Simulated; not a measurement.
# O6Nd2Ti2, PBE: a self-consistent calculation at fixed positions

Program: an electronic-structure code (development build), plane waves with its own PAW datasets. The cell is a known structure type with other elements put in, at an estimated volume. It was generated, and needn't be a real material. It carries a charge of -1 e.

## Input

Lengths are in Å, energies in eV and positions fractional. Keys for the starting density, mixing and convergence are left out.

```yaml
crystal:
  lattice:
    - [2.63970578, 1.52403989, 4.28350139]
    - [-2.63970578, 1.52403989, 4.28350139]
    - [0.0, -3.04806893, 4.28350139]
  atoms:
    - { symbol: O, position: [0.7943, 0.7057, 0.25] }
    - { symbol: O, position: [0.25, 0.7943, 0.7057] }
    - { symbol: O, position: [0.7057, 0.25, 0.7943] }
    - { symbol: O, position: [0.2057, 0.2943, 0.75] }
    - { symbol: O, position: [0.75, 0.2057, 0.2943] }
    - { symbol: O, position: [0.2943, 0.75, 0.2057] }
    - { symbol: Nd, position: [0.25, 0.25, 0.25], spin: 3.0 }
    - { symbol: Nd, position: [0.75, 0.75, 0.75], spin: 3.0 }
    - { symbol: Ti, position: [0.0, 0.0, 0.0], spin: 1.0 }
    - { symbol: Ti, position: [0.5, 0.5, 0.5], spin: 1.0 }
kpoints:
  mp_grid: { grid: [4, 4, 4], shift: [0.5, 0.5, 0.5] }
magnetization:
  spin_polarized: true
scf:
  occupations: { method: fermi_dirac }
hamiltonian:
  pseudopotentials: { kind: paw }
  xc: pbe
total_charge: -1
basis:
  ecutwfc: 420
```

## Result

- Free energy: -23063.0347 eV per cell, -2306.3035 eV per atom (its zero depends on the PAW datasets)
- Energy extrapolated to zero smearing: -23062.9149 eV per cell
- Valence electrons: 89
- k-points at the start of the run: 32 (the crystal's symmetry wasn't imposed)
- Spin: collinear
- Total spin moment of the cell: about 7.1 μB

Electrons near each atom are the smooth valence density's integral over a sphere (radii in Å: O 0.95, Nd 1.40, Ti 1.40). The spheres may overlap, only waves up to 11 Å⁻¹ are summed, and the values aren't ionic charges. The spin moments are the program's own, from other spheres that don't overlap.

| Atom | Electrons | Spin moment, μB |
|---|---|---|
| O 1 | 5.89 | -0.01 |
| O 2 | 5.89 | -0.01 |
| O 3 | 5.89 | -0.01 |
| O 4 | 5.89 | -0.01 |
| O 5 | 5.89 | -0.01 |
| O 6 | 5.89 | -0.01 |
| Nd 7 | 11.86 | 3.32 |
| Nd 8 | 11.86 | 3.33 |
| Ti 9 | 13.22 | -0.04 |
| Ti 10 | 13.22 | -0.04 |

Long-wave Fourier components of the smooth valence density, as the integral over the cell of the density times exp(-iG·r), in electrons:

| h k l | d, Å | Re | Im |
|---|---|---|---|
| 1 1 0 | 3.725 | 9.44 | 0.01 |
| 0 1 1 | 3.725 | 9.44 | 0.01 |
| 1 0 1 | 3.725 | 9.44 | 0.01 |
| 0 1 -1 | 2.640 | 15.6 | 0.00 |
| 1 0 -1 | 2.640 | 15.6 | 0.00 |
| 1 -1 0 | 2.640 | 15.6 | 0.00 |
| 1 2 1 | 2.629 | 16.8 | -0.02 |
| 2 1 1 | 2.629 | 16.8 | -0.02 |
| 1 1 2 | 2.629 | 16.8 | -0.02 |
| 1 2 0 | 2.247 | 7.69 | 0.00 |
| 2 1 0 | 2.247 | -7.69 | 0.00 |
| 0 1 2 | 2.247 | 7.69 | 0.00 |
| 1 0 2 | 2.247 | -7.69 | 0.00 |
| 0 2 1 | 2.247 | -7.69 | 0.00 |

This state isn't known to be the ground state. An open f shell has many self-consistent states, and a run often ends in a higher one.
